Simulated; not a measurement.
# Cu3P2O8, a composed functional: a self-consistent calculation at fixed positions

Program: an electronic-structure code (development build), plane waves with its own PAW datasets. The cell is strained, with displaced atoms. It was generated, and needn't be a real material.

## Input

Lengths are in Å, energies in eV and positions fractional. Keys for the starting density, mixing and convergence are left out.

```yaml
crystal:
  lattice:
    - [4.920294, 0.124121, -0.011375]
    - [2.086303, 5.041657, -0.040918]
    - [0.362897, 1.877709, 6.152186]
  atoms:
    - { symbol: Cu, position: [0.999084, 0.008756, 0.995946] }
    - { symbol: Cu, position: [0.291137, 0.270401, 0.316596] }
    - { symbol: Cu, position: [0.707383, 0.770648, 0.690846] }
    - { symbol: P, position: [0.345834, 0.363173, 0.749492] }
    - { symbol: P, position: [0.652971, 0.643926, 0.270361] }
    - { symbol: O, position: [0.84831, 0.349476, 0.350896] }
    - { symbol: O, position: [0.152997, 0.643517, 0.679164] }
    - { symbol: O, position: [0.339068, 0.647764, 0.182044] }
    - { symbol: O, position: [0.671879, 0.33545, 0.832322] }
    - { symbol: O, position: [0.231617, 0.20883, 0.018006] }
    - { symbol: O, position: [0.768325, 0.752814, 0.998797] }
    - { symbol: O, position: [0.367855, 0.169334, 0.628447] }
    - { symbol: O, position: [0.606895, 0.865309, 0.370773] }
kpoints:
  mp_grid: { grid: [4, 4, 3], shift: [0.5, 0.5, 0.5] }
magnetization:
  spin_polarized: false
scf:
  occupations: { method: methfessel_paxton, width: 0.0536 }
  lower_state_search: "off"
hamiltonian:
  pseudopotentials: { kind: paw }
  xc:
    exchange: { pbe: { weight: 1.0, kappa: 0.743, mu: 0.271 } }
    correlation: { pbe: { weight: 1.0, beta: 0.0487 } }
basis:
  ecutwfc: 420
```

## Result

- Free energy: -26051.3147 eV per cell, -2003.9473 eV per atom (its zero depends on the PAW datasets)
- Energy extrapolated to zero smearing: -26051.3144 eV per cell
- Valence electrons: 115
- k-points at the start of the run: 24
- Spin: not polarised

Electrons near each atom are the smooth valence density's integral over a sphere (radii in Å: Cu 1.40, P 1.39, O 0.95). The spheres may overlap, only waves up to 11 Å⁻¹ are summed, and the values aren't ionic charges.

| Atom | Electrons |
|---|---|
| Cu 1 | 18.68 |
| Cu 2 | 18.67 |
| Cu 3 | 18.60 |
| P 4 | 9.48 |
| P 5 | 9.06 |
| O 6 | 5.94 |
| O 7 | 6.05 |
| O 8 | 5.73 |
| O 9 | 5.75 |
| O 10 | 5.65 |
| O 11 | 5.65 |
| O 12 | 6.01 |
| O 13 | 5.99 |

Long-wave Fourier components of the smooth valence density, as its integral over the cell times exp(-iG·r), in electrons:

| h k l | d, Å | Re | Im |
|---|---|---|---|
| 0 0 1 | 6.166 | 6.43 | 0.50 |
| 0 1 0 | 4.783 | 7.99 | -1.81 |
| 1 0 0 | 4.490 | -0.97 | -0.39 |
| 0 1 1 | 4.438 | -5.15 | 3.93 |
| 1 1 0 | 4.243 | -23.0 | 2.45 |
| 1 1 1 | 3.862 | 21.2 | -3.09 |
| 1 0 -1 | 3.740 | 40.4 | -0.39 |
| 1 0 1 | 3.529 | -1.07 | 1.89 |
| 0 1 -1 | 3.347 | 32.5 | -2.69 |
| 1 1 -1 | 3.216 | 30.9 | -2.21 |
| 0 0 2 | 3.083 | -10.2 | 2.40 |
| 0 1 2 | 3.009 | 46.5 | -4.91 |
| 1 -1 0 | 2.762 | 40.1 | 4.27 |
| 1 1 2 | 2.762 | 23.6 | -3.33 |

This state isn't known to be the ground state.
